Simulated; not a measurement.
# TlIn2F6Bi, PBE with spin-orbit coupling: a self-consistent calculation at fixed positions

Program: an electronic-structure code (development build), plane waves with its own PAW datasets. The cell is a known structure type with other elements put in, at an estimated volume. It was generated, and needn't be a real material.

## Input

Lengths are in Å, energies in eV and positions fractional. Keys for the starting density, mixing and convergence are left out.

```yaml
crystal:
  lattice:
    - [0.0, 4.600304, 4.600304]
    - [4.600304, 0.0, 4.600304]
    - [4.600304, 4.600304, 0.0]
  atoms:
    - { symbol: Tl, position: [0.5, 0.5, 0.5] }
    - { symbol: In, position: [0.25, 0.25, 0.25] }
    - { symbol: In, position: [0.75, 0.75, 0.75] }
    - { symbol: F, position: [0.77, 0.23, 0.23] }
    - { symbol: F, position: [0.23, 0.77, 0.23] }
    - { symbol: F, position: [0.23, 0.77, 0.77] }
    - { symbol: F, position: [0.77, 0.23, 0.77] }
    - { symbol: F, position: [0.23, 0.23, 0.77] }
    - { symbol: F, position: [0.77, 0.77, 0.23] }
    - { symbol: Bi, position: [0.0, 0.0, 0.0] }
kpoints:
  mp_grid: { grid: [4, 4, 4], shift: [0.0, 0.0, 0.0] }
magnetization:
  noncollinear: true
  spin_orbit: true
scf:
  occupations: { method: fermi_dirac }
hamiltonian:
  pseudopotentials: { kind: paw_fr }
  xc: pbe
basis:
  ecutwfc: 420
```

## Result

- Free energy: -39967.9746 eV per cell, -3996.7975 eV per atom (its zero depends on the PAW datasets)
- Energy extrapolated to zero smearing: -39967.9721 eV per cell
- Valence electrons: 96
- k-points at the start of the run: 8
- Spin: spinor wavefunctions, with every site's spin moment under 0.01 μB

Electrons near each atom are the smooth valence density's integral over a sphere (radii in Å: Tl 1.40, In 1.40, F 0.96, Bi 1.40). The spheres may overlap, only waves up to 11 Å⁻¹ are summed, and the values aren't ionic charges.

| Atom | Electrons |
|---|---|
| Tl 1 | 11.24 |
| In 2 | 11.16 |
| In 3 | 11.16 |
| F 4 | 6.71 |
| F 5 | 6.71 |
| F 6 | 6.71 |
| F 7 | 6.71 |
| F 8 | 6.71 |
| F 9 | 6.71 |
| Bi 10 | 13.10 |

Long-wave Fourier components of the smooth valence density, as its integral over the cell times exp(-iG·r), in electrons:

| h k l | d, Å | Re | Im |
|---|---|---|---|
| 0 0 1 | 5.312 | 6.26 | 0.00 |
| 0 1 0 | 5.312 | 6.26 | 0.00 |
| 1 0 0 | 5.312 | 6.26 | 0.00 |
| 1 1 1 | 5.312 | 6.26 | 0.00 |
| 0 1 1 | 4.600 | 14.1 | 0.00 |
| 1 0 1 | 4.600 | 14.1 | 0.00 |
| 1 1 0 | 4.600 | 14.1 | 0.00 |
| 0 1 -1 | 3.253 | 21.3 | 0.00 |
| 1 0 -1 | 3.253 | 21.3 | 0.00 |
| 1 1 2 | 3.253 | 21.3 | 0.00 |
| 1 2 1 | 3.253 | 21.3 | 0.00 |
| 1 -1 0 | 3.253 | 21.3 | 0.00 |
| 2 1 1 | 3.253 | 21.3 | 0.00 |
| 0 1 2 | 2.774 | -0.35 | 0.00 |

This state isn't known to be the ground state.
